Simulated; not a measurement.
# C2CdN2S2, r2SCAN: a self-consistent calculation at fixed positions

Program: an electronic-structure code (development build), plane waves with its own PAW datasets. The cell is a known structure type with other elements put in, at an estimated volume. It was generated, and needn't be a real material.

## Input

Lengths are in Å, energies in eV and positions fractional. Keys for the starting density, mixing and convergence are left out.

```yaml
crystal:
  lattice:
    - [0.0, 3.989904, 0.0]
    - [5.368899, -1.994952, 0.0]
    - [0.584538, 0.0, -6.325113]
  atoms:
    - { symbol: C, position: [0.2597, 0.5194, 0.7739] }
    - { symbol: C, position: [0.7403, 0.4806, 0.2261] }
    - { symbol: Cd, position: [0.0, 0.0, 0.0] }
    - { symbol: "N", position: [0.358, 0.716, 0.8362] }
    - { symbol: "N", position: [0.642, 0.284, 0.1638] }
    - { symbol: S, position: [0.1269, 0.2538, 0.6778] }
    - { symbol: S, position: [0.8731, 0.7462, 0.3222] }
kpoints:
  mp_grid: { grid: [5, 4, 3], shift: [0.0, 0.0, 0.0] }
magnetization:
  spin_polarized: false
scf:
  occupations: { method: gaussian, width: 0.0172 }
  lower_state_search: "off"
hamiltonian:
  pseudopotentials: { kind: paw }
  xc: r2scan
basis:
  ecutwfc: 500
```

## Result

- Free energy: -11351.7070 eV per cell, -1621.6724 eV per atom (its zero depends on the PAW datasets)
- Energy extrapolated to zero smearing: -11351.7070 eV per cell
- Valence electrons: 50
- k-points at the start of the run: 31
- Spin: not polarised

Electrons near each atom are the smooth valence density's integral over a sphere (radii in Å: C 1.06, Cd 1.40, N 1.02, S 1.32). The spheres may overlap, only waves up to 11 Å⁻¹ are summed, and the values aren't ionic charges.

| Atom | Electrons |
|---|---|
| C 1 | 4.95 |
| C 2 | 4.95 |
| Cd 3 | 18.71 |
| N 4 | 5.33 |
| N 5 | 5.33 |
| S 6 | 5.80 |
| S 7 | 5.80 |

Long-wave Fourier components of the smooth valence density, as its integral over the cell times exp(-iG·r), in electrons:

| h k l | d, Å | Re | Im |
|---|---|---|---|
| 0 0 1 | 6.325 | 19.3 | 0.00 |
| 0 1 0 | 5.346 | 8.67 | 0.00 |
| 0 1 1 | 4.282 | 13.9 | 0.00 |
| 0 1 -1 | 3.909 | 14.6 | 0.00 |
| 1 0 0 | 3.738 | 14.6 | 0.00 |
| 1 -1 0 | 3.738 | 14.6 | 0.00 |
| 1 0 1 | 3.264 | 23.4 | 0.00 |
| 1 -1 -1 | 3.264 | 23.4 | 0.00 |
| 1 0 -1 | 3.174 | -3.03 | 0.00 |
| 1 -1 1 | 3.174 | -3.03 | 0.00 |
| 0 0 2 | 3.163 | 2.55 | 0.00 |
| 0 1 2 | 2.839 | 8.11 | 0.00 |
| 0 2 0 | 2.673 | 6.10 | 0.00 |
| 1 1 0 | 2.658 | 15.4 | 0.00 |

This state isn't known to be the ground state.
